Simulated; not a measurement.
# NbCrF6, PBE +U: a self-consistent calculation at fixed positions

Program: an electronic-structure code (development build), plane waves with its own PAW datasets. The cell is strained, with displaced atoms. It was generated, and needn't be a real material.

## Input

Lengths are in Å, energies in eV and positions fractional. Keys for the starting density, mixing and convergence are left out.

```yaml
crystal:
  lattice:
    - [-0.059093, 5.543173, 0.180083]
    - [5.439421, -0.059093, 0.16849]
    - [2.561627, 2.604659, -4.223986]
  atoms:
    - { symbol: Nb, position: [0.001125, 0.013828, 0.985001], spin: 1.0 }
    - { symbol: Cr, position: [0.483635, 0.511144, 0.01042], spin: -3.0 }
    - { symbol: F, position: [0.214311, 0.23558, 0.00304], spin: 0.0 }
    - { symbol: F, position: [0.277579, 0.751102, 0.980228], spin: 0.0 }
    - { symbol: F, position: [0.749212, 0.746749, 0.986344], spin: 0.0 }
    - { symbol: F, position: [0.748463, 0.238124, 0.002206], spin: 0.0 }
    - { symbol: F, position: [0.22536, 0.191453, 0.551306], spin: 0.0 }
    - { symbol: F, position: [0.782314, 0.769777, 0.458938], spin: 0.0 }
kpoints:
  mp_grid: { grid: [4, 4, 4], shift: [0.5, 0.5, 0.5] }
magnetization:
  spin_polarized: true
scf:
  occupations: { method: fermi_dirac }
hamiltonian:
  pseudopotentials: { kind: paw }
  xc: pbe
  hubbard:
    projectors: all-electron-ortho-atomic
    sites: [{ species: Cr, l: d, u: 4.54, j: 0.95 }]
basis:
  ecutwfc: 420
```

## Result

- Free energy: -12782.6031 eV per cell, -1597.8254 eV per atom (its zero depends on the PAW datasets)
- Energy extrapolated to zero smearing: -12782.5381 eV per cell
- Valence electrons: 69
- k-points at the start of the run: 32
- Spin: collinear
- Total spin moment of the cell: about -3.0 μB

Electrons near each atom are the smooth valence density's integral over a sphere (radii in Å: Nb 1.40, Cr 1.40, F 0.96). The spheres may overlap, only waves up to 11 Å⁻¹ are summed, and the values aren't ionic charges. The spin moments are the program's own, from other spheres that don't overlap.

| Atom | Electrons | Spin moment, μB |
|---|---|---|
| Nb 1 | 12.44 | 0.34 |
| Cr 2 | 13.80 | -2.76 |
| F 3 | 6.88 | 0.01 |
| F 4 | 6.82 | -0.02 |
| F 5 | 6.81 | -0.01 |
| F 6 | 6.79 | 0.03 |
| F 7 | 6.74 | 0.01 |
| F 8 | 6.69 | 0.00 |

Eigenvalues of the Hubbard occupation matrices (spin up; spin down):

- Cr 2 3d: 0.03 0.04 0.06 0.07 0.15; 0.16 0.96 0.98 0.98 0.98

Long-wave Fourier components of the smooth valence density, as its integral over the cell times exp(-iG·r), in electrons:

| h k l | d, Å | Re | Im |
|---|---|---|---|
| 1 0 0 | 4.823 | 0.55 | -0.94 |
| 0 1 0 | 4.749 | 2.03 | 0.57 |
| 1 0 1 | 4.549 | -0.30 | 0.39 |
| 0 1 1 | 4.496 | -2.04 | 1.61 |
| 0 0 1 | 4.385 | 32.8 | 1.61 |
| 1 -1 0 | 3.924 | 30.9 | 2.86 |
| 1 1 1 | 3.830 | 31.2 | -1.93 |
| 1 1 0 | 3.019 | 6.24 | -3.69 |
| 1 -1 -1 | 2.927 | 5.03 | 5.42 |
| 1 -1 1 | 2.922 | 5.44 | 5.59 |
| 2 0 1 | 2.767 | 5.03 | -0.64 |
| 1 1 2 | 2.767 | 4.86 | -2.47 |
| 0 2 1 | 2.716 | 4.01 | -2.99 |
| 1 0 -1 | 2.657 | -7.27 | -1.73 |

This state isn't known to be the ground state.
